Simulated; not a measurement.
# La4Bi4, a composed functional: a self-consistent calculation at fixed positions

Program: an electronic-structure code (development build), plane waves with its own PAW datasets. The cell is a slab in vacuum. It was generated, and needn't be a real material.

## Input

Lengths are in Å, energies in eV and positions fractional. Keys for the starting density, mixing and convergence are left out.

```yaml
crystal:
  lattice:
    - [4.582935, 0.0, 0.0]
    - [2.18042, 3.93311, 0.0]
    - [0.0, 0.0, 29.63504957]
  atoms:
    - { symbol: La, position: [0.228951, 0.263999, 0.34831293] }
    - { symbol: La, position: [0.569758, 0.586184, 0.47052524] }
    - { symbol: La, position: [0.899274, 0.916778, 0.59686095] }
    - { symbol: La, position: [0.209544, 0.242055, 0.71317747] }
    - { symbol: Bi, position: [0.588074, 0.571904, 0.28682253] }
    - { symbol: Bi, position: [0.905708, 0.923083, 0.41011543] }
    - { symbol: Bi, position: [0.21884, 0.257374, 0.53067686] }
    - { symbol: Bi, position: [0.570764, 0.578606, 0.65299775] }
kpoints:
  mp_grid: { grid: [5, 5, 1], shift: [0.5, 0.5, 0.0] }
magnetization:
  spin_polarized: false
scf:
  occupations: { method: fermi_dirac }
  lower_state_search: "off"
hamiltonian:
  pseudopotentials: { kind: paw }
  xc: { exchange: b88, correlation: pbe }
efield:
  axis: 3
  dipole_correction: true
basis:
  ecutwfc: 420
```

## Result

- Free energy: -74867.1273 eV per cell, -9358.3909 eV per atom (its zero depends on the PAW datasets)
- Energy extrapolated to zero smearing: -74866.9716 eV per cell
- Valence electrons: 104
- k-points at the start of the run: 13
- Spin: not polarised

Electrons near each atom are the smooth valence density's integral over a sphere (radii in Å: La 1.40, Bi 1.40). The spheres may overlap, only waves up to 11 Å⁻¹ are summed, and the values aren't ionic charges.

| Atom | Electrons |
|---|---|
| La 1 | 8.26 |
| La 2 | 8.26 |
| La 3 | 8.26 |
| La 4 | 8.19 |
| Bi 5 | 12.86 |
| Bi 6 | 13.11 |
| Bi 7 | 13.09 |
| Bi 8 | 13.15 |

Long-wave Fourier components of the smooth valence density, as its integral over the cell times exp(-iG·r), in electrons:

| h k l | d, Å | Re | Im |
|---|---|---|---|
| 0 0 1 | 29.635 | -67.5 | -1.49 |
| 0 0 2 | 14.818 | 2.29 | -0.35 |
| 0 0 3 | 9.878 | 22.4 | 2.23 |
| 0 0 4 | 7.409 | -3.03 | 0.90 |
| 0 0 5 | 5.927 | -12.6 | -5.53 |
| 0 0 6 | 4.939 | 3.33 | 2.52 |
| 0 0 7 | 4.234 | 7.51 | 8.62 |
| 1 0 0 | 4.008 | -5.74 | -0.03 |
| 1 0 1 | 3.972 | 4.40 | 1.77 |
| 1 0 -1 | 3.972 | -7.01 | -0.44 |
| 0 1 0 | 3.933 | -9.65 | -1.78 |
| 1 1 0 | 3.911 | 0.56 | -10.7 |
| 0 1 1 | 3.899 | 5.55 | 2.62 |
| 0 1 -1 | 3.899 | -3.42 | 0.52 |

This state isn't known to be the ground state.
